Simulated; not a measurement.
# Cu2Ba2Te6Y2, PBE: a self-consistent calculation at fixed positions

Program: an electronic-structure code (development build), plane waves with its own PAW datasets. The cell is strained, with displaced atoms. It was generated, and needn't be a real material.

## Input

Lengths are in Å, energies in eV and positions fractional. Keys for the starting density, mixing and convergence are left out.

```yaml
crystal:
  lattice:
    - [4.454812, -0.100951, 0.022597]
    - [2.39607, -7.566694, 0.279317]
    - [-0.057954, 0.411414, -11.842281]
  atoms:
    - { symbol: Cu, position: [0.450588, 0.061418, 0.746521] }
    - { symbol: Cu, position: [0.529916, 0.928928, 0.244657] }
    - { symbol: Ba, position: [0.763868, 0.502645, 0.750959] }
    - { symbol: Ba, position: [0.248644, 0.496963, 0.244441] }
    - { symbol: Te, position: [0.359907, 0.273801, 0.943712] }
    - { symbol: Te, position: [0.614701, 0.728037, 0.439372] }
    - { symbol: Te, position: [0.641793, 0.720124, 0.059008] }
    - { symbol: Te, position: [0.362477, 0.287002, 0.555859] }
    - { symbol: "Y", position: [0.017234, 0.99895, 0.989817] }
    - { symbol: "Y", position: [0.004087, 0.997528, 0.504367] }
    - { symbol: Te, position: [0.082535, 0.858731, 0.756586] }
    - { symbol: Te, position: [0.917737, 0.146599, 0.242692] }
kpoints:
  mp_grid: { grid: [4, 3, 2], shift: [0.0, 0.5, 0.0] }
magnetization:
  spin_polarized: false
scf:
  occupations: { method: fermi_dirac }
  lower_state_search: "off"
hamiltonian:
  pseudopotentials: { kind: paw }
  xc: pbe
basis:
  ecutwfc: 420
```

## Result

- Free energy: -74740.9485 eV per cell, -6228.4124 eV per atom (its zero depends on the PAW datasets)
- Energy extrapolated to zero smearing: -74740.9453 eV per cell
- Valence electrons: 176
- k-points at the start of the run: 14
- Spin: not polarised

Electrons near each atom are the smooth valence density's integral over a sphere (radii in Å: Cu 1.40, Ba 1.40, Te 1.40, Y 1.40). The spheres may overlap, only waves up to 11 Å⁻¹ are summed, and the values aren't ionic charges.

| Atom | Electrons |
|---|---|
| Cu 1 | 18.30 |
| Cu 2 | 18.32 |
| Ba 3 | 7.33 |
| Ba 4 | 7.33 |
| Te 5 | 14.17 |
| Te 6 | 14.19 |
| Te 7 | 14.19 |
| Te 8 | 14.16 |
| Y 9 | 8.78 |
| Y 10 | 8.73 |
| Te 11 | 14.26 |
| Te 12 | 14.18 |

Long-wave Fourier components of the smooth valence density, as its integral over the cell times exp(-iG·r), in electrons:

| h k l | d, Å | Re | Im |
|---|---|---|---|
| 0 0 1 | 11.820 | 1.99 | 0.24 |
| 0 1 0 | 7.497 | 43.5 | 1.02 |
| 0 1 -1 | 6.541 | -10.7 | -1.43 |
| 0 1 1 | 6.139 | 12.8 | 1.44 |
| 0 0 2 | 5.910 | -18.5 | -1.61 |
| 0 1 -2 | 4.808 | -24.1 | -1.38 |
| 0 1 2 | 4.491 | -27.5 | -0.92 |
| 1 1 0 | 4.320 | -26.2 | -4.75 |
| 1 0 0 | 4.216 | -28.3 | -4.08 |
| 1 1 -1 | 4.094 | 15.8 | -0.55 |
| 1 1 1 | 4.022 | -18.1 | -0.68 |
| 1 0 1 | 3.987 | 23.7 | 2.95 |
| 1 0 -1 | 3.956 | -19.5 | -1.49 |
| 0 0 3 | 3.940 | -4.02 | 1.05 |

This state isn't known to be the ground state.
